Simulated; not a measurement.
# Pt8In16, a composed functional: a self-consistent calculation at fixed positions

Program: an electronic-structure code (development build), plane waves with its own PAW datasets. The cell is strained, with displaced atoms. It was generated, and needn't be a real material.

## Input

Lengths are in Å, energies in eV and positions fractional. Keys for the starting density, mixing and convergence are left out.

```yaml
crystal:
  lattice:
    - [-0.14965, 6.317212, 6.231275]
    - [6.433839, -0.095957, 6.177582]
    - [6.515225, -0.121957, -6.258968]
  atoms:
    - { symbol: Pt, position: [0.967992, 0.015697, 0.001438] }
    - { symbol: Pt, position: [0.989736, 0.505281, 0.988296] }
    - { symbol: Pt, position: [0.518787, 0.987327, 0.023] }
    - { symbol: Pt, position: [0.999888, 0.005841, 0.498923] }
    - { symbol: Pt, position: [0.48713, 0.508996, 0.004957] }
    - { symbol: Pt, position: [0.010093, 0.487572, 0.517039] }
    - { symbol: Pt, position: [0.515545, 0.999183, 0.511869] }
    - { symbol: Pt, position: [0.495602, 0.498696, 0.499314] }
    - { symbol: In, position: [0.240467, 0.129723, 0.117651] }
    - { symbol: In, position: [0.255151, 0.616505, 0.13537] }
    - { symbol: In, position: [0.764644, 0.115832, 0.13934] }
    - { symbol: In, position: [0.272773, 0.110386, 0.610512] }
    - { symbol: In, position: [0.756339, 0.625163, 0.14153] }
    - { symbol: In, position: [0.242402, 0.617657, 0.621125] }
    - { symbol: In, position: [0.740178, 0.141843, 0.628028] }
    - { symbol: In, position: [0.747696, 0.638345, 0.630272] }
    - { symbol: In, position: [0.763646, 0.368954, 0.385449] }
    - { symbol: In, position: [0.7487, 0.885316, 0.368401] }
    - { symbol: In, position: [0.265259, 0.384419, 0.385627] }
    - { symbol: In, position: [0.760815, 0.364921, 0.889404] }
    - { symbol: In, position: [0.244431, 0.878731, 0.355587] }
    - { symbol: In, position: [0.751214, 0.882816, 0.847967] }
    - { symbol: In, position: [0.249769, 0.369827, 0.879445] }
    - { symbol: In, position: [0.263888, 0.88136, 0.884043] }
kpoints:
  mp_grid: { grid: [3, 3, 3], shift: [0.5, 0.5, 0.0] }
magnetization:
  spin_polarized: false
scf:
  occupations: { method: fermi_dirac }
  lower_state_search: "off"
hamiltonian:
  pseudopotentials: { kind: paw }
  xc: { exchange: r2scan, correlation: pbe }
basis:
  ecutwfc: 500
```

## Result

- Free energy: -190074.7121 eV per cell, -7919.7797 eV per atom (its zero depends on the PAW datasets)
- Energy extrapolated to zero smearing: -190074.5797 eV per cell
- Valence electrons: 352
- k-points at the start of the run: 14
- Spin: not polarised

Electrons near each atom are the smooth valence density's integral over a sphere (radii in Å: Pt 1.40, In 1.40). The spheres may overlap, only waves up to 11 Å⁻¹ are summed, and the values aren't ionic charges.

| Atom | Electrons |
|---|---|
| Pt 1 | 17.34 |
| Pt 2 | 17.21 |
| Pt 3 | 17.24 |
| Pt 4 | 17.19 |
| Pt 5 | 17.14 |
| Pt 6 | 17.22 |
| Pt 7 | 17.36 |
| Pt 8 | 17.28 |
| In 9 | 11.52 |
| In 10 | 11.57 |
| In 11 | 11.66 |
| In 12 | 11.57 |
| In 13 | 11.52 |
| In 14 | 11.53 |
| In 15 | 11.62 |
| In 16 | 11.59 |
| In 17 | 11.57 |
| In 18 | 11.62 |
| In 19 | 11.62 |
| In 20 | 11.58 |
| In 21 | 11.57 |
| In 22 | 11.72 |
| In 23 | 11.56 |
| In 24 | 11.50 |

Long-wave Fourier components of the smooth valence density, as its integral over the cell times exp(-iG·r), in electrons:

| h k l | d, Å | Re | Im |
|---|---|---|---|
| 1 0 -1 | 7.431 | 4.21 | 0.91 |
| 0 1 0 | 7.348 | 1.95 | -2.79 |
| 0 0 1 | 7.247 | -2.17 | -1.57 |
| 1 1 0 | 7.206 | -0.80 | 5.33 |
| 0 1 1 | 6.471 | 1.99 | -1.08 |
| 1 0 0 | 6.301 | -0.20 | 5.07 |
| 1 1 -1 | 6.218 | 2.23 | 3.16 |
| 1 -1 -1 | 4.593 | -0.54 | 8.26 |
| 1 0 -2 | 4.512 | -0.94 | -10.1 |
| 1 2 0 | 4.455 | -0.34 | -6.30 |
| 1 1 1 | 4.440 | -0.14 | -10.1 |
| 2 1 -1 | 4.434 | -0.34 | 8.69 |
| 0 1 -1 | 4.418 | -0.51 | 4.53 |
| 1 -1 -2 | 3.931 | -0.39 | 1.95 |

This state isn't known to be the ground state.
